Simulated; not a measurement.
# ZrK2B2O6, r2SCAN: a self-consistent calculation at fixed positions

Program: an electronic-structure code (development build), plane waves with its own PAW datasets. The cell is a slab in vacuum. It was generated, and needn't be a real material.

## Input

Lengths are in Å, energies in eV and positions fractional. Keys for the starting density, mixing and convergence are left out.

```yaml
crystal:
  lattice:
    - [5.301608, 0.0, 0.0]
    - [-2.652246, 6.055748, 0.0]
    - [0.0, 0.0, 20.58466137]
  atoms:
    - { symbol: Zr, position: [0.361167, 0.828483, 0.58707118] }
    - { symbol: K, position: [0.253909, 0.604226, 0.41292882] }
    - { symbol: K, position: [0.078548, 0.240786, 0.54004913] }
    - { symbol: B, position: [0.523084, 0.157074, 0.45463736] }
    - { symbol: B, position: [0.798641, 0.703699, 0.4986379] }
    - { symbol: O, position: [0.313617, 0.190721, 0.42536653] }
    - { symbol: O, position: [0.495508, 0.098638, 0.52324745] }
    - { symbol: O, position: [0.765679, 0.177599, 0.42368028] }
    - { symbol: O, position: [0.810256, 0.749698, 0.4341449] }
    - { symbol: O, position: [0.000156, 0.670145, 0.53293148] }
    - { symbol: O, position: [0.554365, 0.666234, 0.53196164] }
kpoints:
  mp_grid: { grid: [4, 3, 1], shift: [0.5, 0.5, 0.0] }
magnetization:
  spin_polarized: false
scf:
  occupations: { method: fermi_dirac }
  lower_state_search: "off"
hamiltonian:
  pseudopotentials: { kind: paw }
  xc: r2scan
efield:
  axis: 3
  dipole_correction: true
basis:
  ecutwfc: 500
```

## Result

- Free energy: -11008.4455 eV per cell, -1000.7678 eV per atom (its zero depends on the PAW datasets)
- Energy extrapolated to zero smearing: -11008.3490 eV per cell
- Valence electrons: 72
- k-points at the start of the run: 6
- Spin: not polarised

Electrons near each atom are the smooth valence density's integral over a sphere (radii in Å: Zr 1.40, K 1.40, B 1.15, O 0.95). The spheres may overlap, only waves up to 11 Å⁻¹ are summed, and the values aren't ionic charges.

| Atom | Electrons |
|---|---|
| Zr 1 | 9.94 |
| K 2 | 7.81 |
| K 3 | 7.84 |
| B 4 | 5.03 |
| B 5 | 5.32 |
| O 6 | 5.71 |
| O 7 | 5.78 |
| O 8 | 5.66 |
| O 9 | 5.75 |
| O 10 | 5.86 |
| O 11 | 5.84 |

Long-wave Fourier components of the smooth valence density, as its integral over the cell times exp(-iG·r), in electrons:

| h k l | d, Å | Re | Im |
|---|---|---|---|
| 0 0 1 | 20.585 | -65.6 | -1.90 |
| 0 0 2 | 10.292 | 48.7 | 3.11 |
| 0 0 3 | 6.862 | -26.7 | -2.60 |
| 0 1 0 | 6.056 | 3.33 | 7.55 |
| 0 1 1 | 5.810 | -7.60 | -3.95 |
| 0 1 -1 | 5.810 | 1.76 | -8.88 |
| 0 1 2 | 5.219 | 9.64 | -0.08 |
| 0 1 -2 | 5.219 | -5.86 | 7.25 |
| 0 0 4 | 5.146 | 5.81 | -0.38 |
| 1 -1 0 | 4.857 | -6.79 | 2.85 |
| 1 0 0 | 4.856 | -5.69 | -7.10 |
| 1 -1 1 | 4.727 | 4.99 | -5.08 |
| 1 -1 -1 | 4.727 | 5.62 | 1.08 |
| 1 0 1 | 4.726 | 7.55 | 3.96 |

This state isn't known to be the ground state.
